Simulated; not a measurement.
# Cu4Si2Mg2S8, r2SCAN: a self-consistent calculation at fixed positions

Program: an electronic-structure code (development build), plane waves with its own PAW datasets. The cell is a known structure type with other elements put in, then strained and with its atoms displaced. It was generated, and needn't be a real material.

## Input

Lengths are in Å, energies in eV and positions fractional. Keys for the starting density, mixing and convergence are left out.

```yaml
crystal:
  lattice:
    - [7.709665, -0.064553, 0.235723]
    - [-0.055036, 6.471827, 0.104784]
    - [0.192586, 0.100413, 5.912126]
  atoms:
    - { symbol: Cu, position: [0.236494, 0.191406, 0.502322] }
    - { symbol: Cu, position: [0.253667, 0.809745, 0.000156] }
    - { symbol: Cu, position: [0.740333, 0.183965, 0.478302] }
    - { symbol: Cu, position: [0.773832, 0.831058, 0.968704] }
    - { symbol: Si, position: [0.996121, 0.323693, 0.999741] }
    - { symbol: Si, position: [0.506869, 0.65155, 0.496758] }
    - { symbol: Mg, position: [0.010903, 0.660757, 0.511659] }
    - { symbol: Mg, position: [0.502043, 0.355051, 0.996931] }
    - { symbol: S, position: [0.217032, 0.163775, 0.123486] }
    - { symbol: S, position: [0.279229, 0.859895, 0.615528] }
    - { symbol: S, position: [0.757143, 0.171731, 0.137512] }
    - { symbol: S, position: [0.732873, 0.851977, 0.624673] }
    - { symbol: S, position: [0.996535, 0.326647, 0.676284] }
    - { symbol: S, position: [0.492244, 0.678874, 0.166705] }
    - { symbol: S, position: [0.998568, 0.650355, 0.097486] }
    - { symbol: S, position: [0.505008, 0.368417, 0.616191] }
kpoints:
  mp_grid: { grid: [3, 3, 3], shift: [0.5, 0.5, 0.5] }
magnetization:
  spin_polarized: false
scf:
  occupations: { method: gaussian, width: 0.0193 }
  lower_state_search: "off"
hamiltonian:
  pseudopotentials: { kind: paw }
  xc: r2scan
basis:
  ecutwfc: 500
```

## Result

- Free energy: -38913.4156 eV per cell, -2432.0885 eV per atom (its zero depends on the PAW datasets)
- Energy extrapolated to zero smearing: -38913.4156 eV per cell
- Valence electrons: 152
- k-points at the start of the run: 14
- Spin: not polarised

Electrons near each atom are the smooth valence density's integral over a sphere (radii in Å: Cu 1.40, Si 1.40, Mg 1.40, S 1.32). The spheres may overlap, only waves up to 11 Å⁻¹ are summed, and the values aren't ionic charges.

| Atom | Electrons |
|---|---|
| Cu 1 | 18.75 |
| Cu 2 | 18.75 |
| Cu 3 | 18.98 |
| Cu 4 | 18.82 |
| Si 5 | 4.26 |
| Si 6 | 4.25 |
| Mg 7 | 9.04 |
| Mg 8 | 9.19 |
| S 9 | 5.54 |
| S 10 | 5.50 |
| S 11 | 5.74 |
| S 12 | 5.61 |
| S 13 | 5.80 |
| S 14 | 5.72 |
| S 15 | 5.59 |
| S 16 | 5.76 |

Long-wave Fourier components of the smooth valence density, as the integral over the cell of the density times exp(-iG·r), in electrons:

| h k l | d, Å | Re | Im |
|---|---|---|---|
| 1 0 0 | 7.697 | 2.52 | -0.24 |
| 0 1 0 | 6.468 | 15.8 | -0.80 |
| 0 0 1 | 5.901 | 0.04 | 2.18 |
| 1 -1 0 | 4.998 | 0.46 | -5.55 |
| 1 1 0 | 4.907 | 3.98 | 10.6 |
| 1 0 1 | 4.834 | -6.85 | 1.74 |
| 1 0 -1 | 4.546 | -5.26 | -1.79 |
| 0 1 1 | 4.435 | -4.16 | 42.5 |
| 0 1 -1 | 4.287 | 4.33 | 41.8 |
| 1 1 1 | 3.902 | 6.76 | -3.61 |
| 2 0 0 | 3.849 | -43.6 | -0.77 |
| 1 -1 1 | 3.842 | 6.00 | 3.64 |
| 1 -1 -1 | 3.786 | 5.00 | -5.61 |
| 1 1 -1 | 3.656 | 9.49 | 8.67 |

This state isn't known to be the ground state.
